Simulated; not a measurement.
# Cu3SbS4, r2SCAN with spin-orbit coupling: a self-consistent calculation at fixed positions

Program: an electronic-structure code (development build), plane waves with its own PAW datasets. The cell is a known structure type with other elements put in, at an estimated volume. It was generated, and needn't be a real material.

## Input

Lengths are in Å, energies in eV and positions fractional. Keys for the starting density, mixing and convergence are left out.

```yaml
crystal:
  lattice:
    - [0.0, 5.497858, 0.0]
    - [5.497858, 0.0, 0.0]
    - [2.748929, 2.748929, -5.47756]
  atoms:
    - { symbol: Cu, position: [0.5, 0.5, 0.0] }
    - { symbol: Sb, position: [0.0, 0.0, 0.0] }
    - { symbol: S, position: [0.61081, 0.61081, 0.26258] }
    - { symbol: S, position: [0.38919, 0.87339, 0.73742] }
    - { symbol: S, position: [0.12661, 0.12661, 0.26258] }
    - { symbol: S, position: [0.87339, 0.38919, 0.73742] }
    - { symbol: Cu, position: [0.75, 0.25, 0.5] }
    - { symbol: Cu, position: [0.25, 0.75, 0.5] }
kpoints:
  mp_grid: { grid: [4, 4, 4], shift: [0.0, 0.0, 0.5] }
magnetization:
  noncollinear: true
  spin_orbit: true
scf:
  occupations: { method: fermi_dirac }
hamiltonian:
  pseudopotentials: { kind: paw_fr }
  xc: r2scan
basis:
  ecutwfc: 500
```

## Result

- Free energy: -30001.3864 eV per cell, -3750.1733 eV per atom (its zero depends on the PAW datasets)
- Energy extrapolated to zero smearing: -30001.3593 eV per cell
- Valence electrons: 96
- k-points at the start of the run: 11
- Spin: spinor wavefunctions, with every site's spin moment under 0.01 μB

Electrons near each atom are the smooth valence density's integral over a sphere (radii in Å: Cu 1.40, Sb 1.40, S 1.32). The spheres may overlap, only waves up to 11 Å⁻¹ are summed, and the values aren't ionic charges.

| Atom | Electrons |
|---|---|
| Cu 1 | 18.56 |
| Sb 2 | 13.09 |
| S 3 | 5.39 |
| S 4 | 5.39 |
| S 5 | 5.39 |
| S 6 | 5.39 |
| Cu 7 | 18.65 |
| Cu 8 | 18.65 |

Long-wave Fourier components of the smooth valence density, as its integral over the cell times exp(-iG·r), in electrons:

| h k l | d, Å | Re | Im |
|---|---|---|---|
| 0 0 1 | 5.478 | -6.55 | 0.00 |
| 0 1 0 | 4.914 | -5.86 | 0.00 |
| 0 1 1 | 4.914 | -5.86 | 0.00 |
| 1 0 0 | 4.914 | -5.86 | 0.00 |
| 1 0 1 | 4.914 | -5.86 | 0.00 |
| 1 1 1 | 3.888 | -5.64 | 0.00 |
| 1 -1 0 | 3.888 | -5.64 | 0.00 |
| 1 1 0 | 3.170 | 53.9 | -11.4 |
| 1 1 2 | 3.170 | 53.9 | 11.4 |
| 1 -1 1 | 3.170 | 53.9 | -11.4 |
| 1 -1 -1 | 3.170 | 53.9 | 11.4 |
| 0 1 2 | 3.042 | -5.49 | 0.00 |
| 0 1 -1 | 3.042 | -5.49 | 0.00 |
| 1 0 2 | 3.042 | -5.49 | 0.00 |

This state isn't known to be the ground state.
